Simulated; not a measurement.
# Ni4Sn2V2, a composed functional: a self-consistent calculation at fixed positions

Program: an electronic-structure code (development build), plane waves with its own PAW datasets. The cell is strained, with displaced atoms. It was generated, and needn't be a real material.

## Input

Lengths are in Å, energies in eV and positions fractional. Keys for the starting density, mixing and convergence are left out.

```yaml
crystal:
  lattice:
    - [-3.039998, -0.027425, 3.00803]
    - [3.016494, 0.018621, 2.984526]
    - [0.046045, 6.060452, -0.008804]
  atoms:
    - { symbol: Ni, position: [0.012531, 0.503384, 0.24443] }
    - { symbol: Ni, position: [0.512978, 0.995631, 0.752916] }
    - { symbol: Ni, position: [0.99082, 0.485904, 0.763188] }
    - { symbol: Ni, position: [0.494485, 0.99889, 0.253228] }
    - { symbol: Sn, position: [0.001818, 0.011705, 0.000922] }
    - { symbol: Sn, position: [0.501231, 0.490604, 0.497661] }
    - { symbol: V, position: [0.987863, 0.998866, 0.494401] }
    - { symbol: V, position: [0.502164, 0.496896, 0.019501] }
kpoints:
  mp_grid: { grid: [4, 4, 3], shift: [0.0, 0.0, 0.5] }
magnetization:
  spin_polarized: false
scf:
  occupations: { method: gaussian, width: 0.1169 }
  lower_state_search: "off"
hamiltonian:
  pseudopotentials: { kind: paw }
  xc: { exchange: r2scan, correlation: pbesol }
basis:
  ecutwfc: 500
```

## Result

- Free energy: -41336.1738 eV per cell, -5167.0217 eV per atom (its zero depends on the PAW datasets)
- Energy extrapolated to zero smearing: -41336.1550 eV per cell
- Valence electrons: 126
- k-points at the start of the run: 26
- Spin: not polarised

Electrons near each atom are the smooth valence density's integral over a sphere (radii in Å: Ni 1.38, Sn 1.40, V 1.40). The spheres may overlap, only waves up to 11 Å⁻¹ are summed, and the values aren't ionic charges.

| Atom | Electrons |
|---|---|
| Ni 1 | 17.97 |
| Ni 2 | 17.86 |
| Ni 3 | 17.87 |
| Ni 4 | 17.97 |
| Sn 5 | 12.67 |
| Sn 6 | 12.61 |
| V 7 | 12.17 |
| V 8 | 12.24 |

Long-wave Fourier components of the smooth valence density, as the integral over the cell of the density times exp(-iG·r), in electrons:

| h k l | d, Å | Re | Im |
|---|---|---|---|
| 0 0 1 | 6.060 | 1.86 | -2.09 |
| 1 0 0 | 4.276 | -0.04 | 1.29 |
| 0 1 0 | 4.243 | 0.05 | -2.02 |
| 1 0 -1 | 3.515 | 5.55 | -1.62 |
| 0 1 1 | 3.490 | -0.43 | 0.51 |
| 1 0 1 | 3.473 | -1.79 | 0.21 |
| 0 1 -1 | 3.462 | -2.98 | -1.44 |
| 0 0 2 | 3.030 | -21.9 | 1.07 |
| 1 -1 0 | 3.028 | -21.8 | 2.62 |
| 1 1 0 | 2.996 | -21.7 | 0.02 |
| 1 -1 -1 | 2.725 | -0.09 | 1.55 |
| 1 -1 1 | 2.692 | -2.98 | -1.02 |
| 1 1 -1 | 2.689 | -3.50 | -0.44 |
| 1 1 1 | 2.683 | 0.45 | -2.93 |

This state isn't known to be the ground state. Spin polarisation was switched off, and a magnetic state may lie much lower.
